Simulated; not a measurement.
# SiGa2Eu3Ni3, r2SCAN: a self-consistent calculation at fixed positions

Program: an electronic-structure code (development build), plane waves with its own PAW datasets. The cell is a known structure type with other elements put in, at an estimated volume. It was generated, and needn't be a real material.

## Input

Lengths are in Å, energies in eV and positions fractional. Keys for the starting density, mixing and convergence are left out.

```yaml
crystal:
  lattice:
    - [3.609884, 6.2525, 0.0]
    - [-3.609884, 6.2525, 0.0]
    - [0.0, 0.0, 4.402221]
  atoms:
    - { symbol: Si, position: [0.0, 0.0, 0.5] }
    - { symbol: Ga, position: [0.3333, 0.3334, 0.0] }
    - { symbol: Ga, position: [0.6667, 0.6666, 0.0] }
    - { symbol: Eu, position: [0.569, 0.431, 0.5] }
    - { symbol: Eu, position: [0.431, 0.0, 0.5] }
    - { symbol: Eu, position: [0.0, 0.569, 0.5] }
    - { symbol: Ni, position: [0.261, 0.739, 0.0] }
    - { symbol: Ni, position: [0.739, 0.0, 0.0] }
    - { symbol: Ni, position: [0.0, 0.261, 0.0] }
kpoints:
  mp_grid: { grid: [3, 3, 4], shift: [0.0, 0.0, 0.5] }
magnetization:
  spin_polarized: false
scf:
  occupations: { method: fermi_dirac }
  lower_state_search: standard
hamiltonian:
  pseudopotentials: { kind: paw }
  xc: r2scan
basis:
  ecutwfc: 500
```

## Result

- Free energy: -52075.5185 eV per cell, -5786.1687 eV per atom (its zero depends on the PAW datasets)
- Energy extrapolated to zero smearing: -52075.2926 eV per cell
- Valence electrons: 135
- k-points at the start of the run: 18 (the crystal's symmetry wasn't imposed)
- Spin: not polarised

Electrons near each atom are the smooth valence density's integral over a sphere (radii in Å: Si 1.40, Ga 1.40, Eu 1.40, Ni 1.38). The spheres may overlap, only waves up to 11 Å⁻¹ are summed, and the values aren't ionic charges.

| Atom | Electrons |
|---|---|
| Si 1 | 2.92 |
| Ga 2 | 12.10 |
| Ga 3 | 12.10 |
| Eu 4 | 14.66 |
| Eu 5 | 14.66 |
| Eu 6 | 14.66 |
| Ni 7 | 17.22 |
| Ni 8 | 17.23 |
| Ni 9 | 17.22 |

Long-wave Fourier components of the smooth valence density, as its integral over the cell times exp(-iG·r), in electrons:

| h k l | d, Å | Re | Im |
|---|---|---|---|
| 0 1 0 | 6.253 | -6.14 | 0.00 |
| 1 0 0 | 6.253 | -6.12 | 0.00 |
| 1 1 0 | 6.253 | -6.12 | 0.00 |
| 0 0 1 | 4.402 | 28.9 | 0.00 |
| 1 -1 0 | 3.610 | -7.90 | 13.8 |
| 1 2 0 | 3.610 | -7.90 | 13.8 |
| 2 1 0 | 3.610 | -7.90 | -13.8 |
| 0 1 1 | 3.599 | 10.0 | 0.00 |
| 0 1 -1 | 3.599 | 10.0 | 0.00 |
| 1 0 1 | 3.599 | 10.0 | 0.00 |
| 1 0 -1 | 3.599 | 10.0 | 0.00 |
| 1 1 1 | 3.599 | 10.0 | 0.00 |
| 1 1 -1 | 3.599 | 10.0 | 0.00 |
| 0 2 0 | 3.126 | 0.90 | 0.00 |

This state isn't known to be the ground state.
